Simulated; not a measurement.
# Ge2Co2Gd, r2SCAN: a self-consistent calculation at fixed positions

Program: an electronic-structure code (development build), plane waves with its own PAW datasets. The cell is a known structure type with other elements put in, at an estimated volume. It was generated, and needn't be a real material.

## Input

Lengths are in Å, energies in eV and positions fractional. Keys for the starting density, mixing and convergence are left out.

```yaml
crystal:
  lattice:
    - [0.0, 4.14923979, 0.0]
    - [4.14923979, 0.0, 0.0]
    - [2.0746204, 2.0746204, -4.93789709]
  atoms:
    - { symbol: Ge, position: [0.369, 0.369, 0.262] }
    - { symbol: Ge, position: [0.631, 0.631, 0.738] }
    - { symbol: Co, position: [0.25, 0.75, 0.5] }
    - { symbol: Co, position: [0.75, 0.25, 0.5] }
    - { symbol: Gd, position: [0.0, 0.0, 0.0] }
kpoints:
  mp_grid: { grid: [5, 5, 4], shift: [0.5, 0.5, 0.5] }
magnetization:
  spin_polarized: true
scf:
  occupations: { method: fermi_dirac, width: 0.0521 }
hamiltonian:
  pseudopotentials: { kind: paw }
  xc: r2scan
basis:
  ecutwfc: 500
```

## Result

- Free energy: -28217.6357 eV per cell, -5643.5271 eV per atom (its zero depends on the PAW datasets)
- Energy extrapolated to zero smearing: -28217.6197 eV per cell
- Valence electrons: 80
- k-points at the start of the run: 30
- Spin: collinear
- Total spin moment of the cell: about 9.1 μB

Electrons near each atom are the smooth valence density's integral over a sphere (radii in Å: Ge 1.40, Co 1.39, Gd 1.40). The spheres may overlap, only waves up to 11 Å⁻¹ are summed, and the values aren't ionic charges. The spin moments are the program's own, from other spheres that don't overlap.

| Atom | Electrons | Spin moment, μB |
|---|---|---|
| Ge 1 | 13.32 | -0.04 |
| Ge 2 | 13.32 | -0.04 |
| Co 3 | 16.82 | 1.07 |
| Co 4 | 16.82 | 1.07 |
| Gd 5 | 15.72 | 7.08 |

Long-wave Fourier components of the smooth valence density, as its integral over the cell times exp(-iG·r), in electrons:

| h k l | d, Å | Re | Im |
|---|---|---|---|
| 0 0 1 | 4.938 | -17.9 | 0.00 |
| 0 1 0 | 3.825 | -2.48 | 0.00 |
| 1 0 0 | 3.825 | -2.48 | 0.00 |
| 0 1 1 | 3.825 | -2.48 | 0.00 |
| 1 0 1 | 3.825 | -2.48 | 0.00 |
| 1 -1 0 | 2.934 | 4.28 | 0.00 |
| 1 1 1 | 2.934 | 4.28 | 0.00 |
| 0 1 2 | 2.579 | 22.8 | 0.00 |
| 0 1 -1 | 2.579 | 22.8 | 0.00 |
| 1 0 2 | 2.579 | 22.8 | 0.00 |
| 1 0 -1 | 2.579 | 22.8 | 0.00 |
| 1 1 0 | 2.522 | 30.2 | 0.00 |
| 1 1 2 | 2.522 | 30.2 | 0.00 |
| 1 -1 1 | 2.522 | 30.2 | 0.00 |

This state isn't known to be the ground state.
